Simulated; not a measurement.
# Cu6Tb2, PBE +U: a self-consistent calculation at fixed positions

Program: an electronic-structure code (development build), plane waves with its own PAW datasets. The cell is a known structure type with other elements put in, at an estimated volume. It was generated, and needn't be a real material.

## Input

Lengths are in Å, energies in eV and positions fractional. Keys for the starting density, mixing and convergence are left out.

```yaml
crystal:
  lattice:
    - [3.00037981, 4.72700905, 0.0]
    - [3.00037981, -4.72700905, 0.0]
    - [0.0, 0.0, -4.18062313]
  atoms:
    - { symbol: Cu, position: [0.3079, 0.1179, 0.75] }
    - { symbol: Cu, position: [0.6921, 0.8821, 0.25] }
    - { symbol: Cu, position: [0.1179, 0.3079, 0.25] }
    - { symbol: Cu, position: [0.8821, 0.6921, 0.75] }
    - { symbol: Cu, position: [0.8249, 0.1751, 0.75] }
    - { symbol: Cu, position: [0.1751, 0.8249, 0.25] }
    - { symbol: Tb, position: [0.3679, 0.6321, 0.75] }
    - { symbol: Tb, position: [0.6321, 0.3679, 0.25] }
kpoints:
  mp_grid: { grid: [4, 4, 4], shift: [0.5, 0.5, 0.5] }
magnetization:
  spin_polarized: true
scf:
  occupations: { method: fermi_dirac }
hamiltonian:
  pseudopotentials: { kind: paw }
  xc: pbe
  hubbard:
    projectors: all-electron-ortho-atomic
    sites: [{ species: Tb, l: f, u_eff: 4.96 }]
basis:
  ecutwfc: 420
```

## Result

- Free energy: -59637.4733 eV per cell, -7454.6842 eV per atom (its zero depends on the PAW datasets)
- Energy extrapolated to zero smearing: -59637.4000 eV per cell
- Valence electrons: 152
- k-points at the start of the run: 12
- Spin: collinear
- Total spin moment of the cell: about 12.6 μB

Electrons near each atom are the smooth valence density's integral over a sphere (radii in Å: Cu 1.40, Tb 1.40). The spheres may overlap, only waves up to 11 Å⁻¹ are summed, and the values aren't ionic charges. The spin moments are the program's own, from other spheres that don't overlap.

| Atom | Electrons | Spin moment, μB |
|---|---|---|
| Cu 1 | 18.74 | 0.02 |
| Cu 2 | 18.74 | 0.02 |
| Cu 3 | 18.74 | 0.02 |
| Cu 4 | 18.74 | 0.02 |
| Cu 5 | 18.68 | 0.01 |
| Cu 6 | 18.68 | 0.01 |
| Tb 7 | 17.00 | 6.05 |
| Tb 8 | 17.00 | 6.05 |

Long-wave Fourier components of the smooth valence density, as its integral over the cell times exp(-iG·r), in electrons:

| h k l | d, Å | Re | Im |
|---|---|---|---|
| 0 1 0 | 5.066 | 7.73 | 0.00 |
| 1 0 0 | 5.066 | 7.73 | 0.00 |
| 1 -1 0 | 4.727 | 2.28 | 0.00 |
| 0 1 1 | 3.224 | 1.14 | 0.00 |
| 0 1 -1 | 3.224 | -1.14 | 0.00 |
| 1 0 1 | 3.224 | -1.14 | 0.00 |
| 1 0 -1 | 3.224 | 1.14 | 0.00 |
| 1 -1 1 | 3.132 | 7.58 | 0.00 |
| 1 -1 -1 | 3.132 | -7.58 | 0.00 |
| 1 1 0 | 3.000 | 0.04 | 0.00 |
| 1 -2 0 | 2.790 | -13.3 | 0.00 |
| 2 -1 0 | 2.790 | -13.3 | 0.00 |
| 0 2 0 | 2.533 | -35.0 | 0.00 |
| 2 0 0 | 2.533 | -35.0 | 0.00 |

This state isn't known to be the ground state. An open f shell has many self-consistent states, and a run often ends in a higher one.
